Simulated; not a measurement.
# Ba4OSb2F6RhMn, r2SCAN: a self-consistent calculation at fixed positions

Program: an electronic-structure code (development build), plane waves with its own PAW datasets. The cell is a stack of two films. It was generated, and needn't be a real material.

## Input

Lengths are in Å, energies in eV and positions fractional. Keys for the starting density, mixing and convergence are left out.

```yaml
crystal:
  lattice:
    - [5.209405, -0.015574, -0.047372]
    - [0.016319, -5.228779, -0.017166]
    - [-0.122635, 0.042411, 13.333428]
  atoms:
    - { symbol: Ba, position: [0.331489, 0.99121, 0.557375] }
    - { symbol: Ba, position: [0.322944, 0.996224, 0.100268] }
    - { symbol: O, position: [0.328879, 0.999336, 0.328255] }
    - { symbol: Sb, position: [0.82518, 0.497741, 0.151392] }
    - { symbol: Sb, position: [0.827837, 0.493472, 0.512878] }
    - { symbol: Ba, position: [0.819157, 0.996518, 0.327531] }
    - { symbol: Ba, position: [0.321593, 0.501737, 0.332309] }
    - { symbol: F, position: [0.722227, 0.283096, 0.735711] }
    - { symbol: F, position: [0.239803, 0.191905, 0.799761] }
    - { symbol: F, position: [0.809136, 0.017471, 0.919942] }
    - { symbol: F, position: [0.122884, 0.669707, 0.799806] }
    - { symbol: F, position: [0.610454, 0.758719, 0.734774] }
    - { symbol: F, position: [0.532976, 0.512956, 0.906995] }
    - { symbol: Rh, position: [0.426687, 0.476472, 0.764177] }
    - { symbol: Mn, position: [0.925431, 0.975223, 0.763246] }
kpoints:
  mp_grid: { grid: [4, 4, 2], shift: [0.5, 0.5, 0.5] }
magnetization:
  spin_polarized: false
scf:
  occupations: { method: fermi_dirac }
  lower_state_search: "off"
hamiltonian:
  pseudopotentials: { kind: paw }
  xc: r2scan
basis:
  ecutwfc: 500
```

## Result

- Free energy: -52606.6367 eV per cell, -3507.1091 eV per atom (its zero depends on the PAW datasets)
- Energy extrapolated to zero smearing: -52606.4472 eV per cell
- Valence electrons: 150
- k-points at the start of the run: 16
- Spin: not polarised

Electrons near each atom are the smooth valence density's integral over a sphere (radii in Å: Ba 1.40, O 0.95, Sb 1.40, F 0.96, Rh 1.40, Mn 1.40). The spheres may overlap, only waves up to 11 Å⁻¹ are summed, and the values aren't ionic charges.

| Atom | Electrons |
|---|---|
| Ba 1 | 7.31 |
| Ba 2 | 7.27 |
| O 3 | 5.65 |
| Sb 4 | 13.12 |
| Sb 5 | 13.13 |
| Ba 6 | 7.44 |
| Ba 7 | 7.44 |
| F 8 | 6.79 |
| F 9 | 6.79 |
| F 10 | 6.62 |
| F 11 | 6.76 |
| F 12 | 6.83 |
| F 13 | 6.64 |
| Rh 14 | 17.11 |
| Mn 15 | 14.40 |

Long-wave Fourier components of the smooth valence density, as its integral over the cell times exp(-iG·r), in electrons:

| h k l | d, Å | Re | Im |
|---|---|---|---|
| 0 0 1 | 13.332 | -1.38 | 30.7 |
| 0 0 2 | 6.666 | -40.6 | 13.3 |
| 0 1 0 | 5.229 | -9.39 | -0.47 |
| 1 0 0 | 5.209 | -3.54 | 12.3 |
| 1 0 -1 | 4.882 | -0.79 | 6.59 |
| 0 1 -1 | 4.878 | 1.31 | 0.70 |
| 0 1 1 | 4.857 | 2.20 | -1.28 |
| 1 0 1 | 4.822 | -2.62 | -5.01 |
| 0 0 3 | 4.444 | -24.1 | -30.9 |
| 1 0 -2 | 4.141 | -5.66 | 10.6 |
| 0 1 -2 | 4.127 | -2.03 | -7.30 |
| 0 1 2 | 4.101 | -1.30 | 6.93 |
| 1 0 2 | 4.068 | 13.0 | 2.63 |
| 1 1 0 | 3.701 | 14.2 | -7.14 |

This state isn't known to be the ground state.
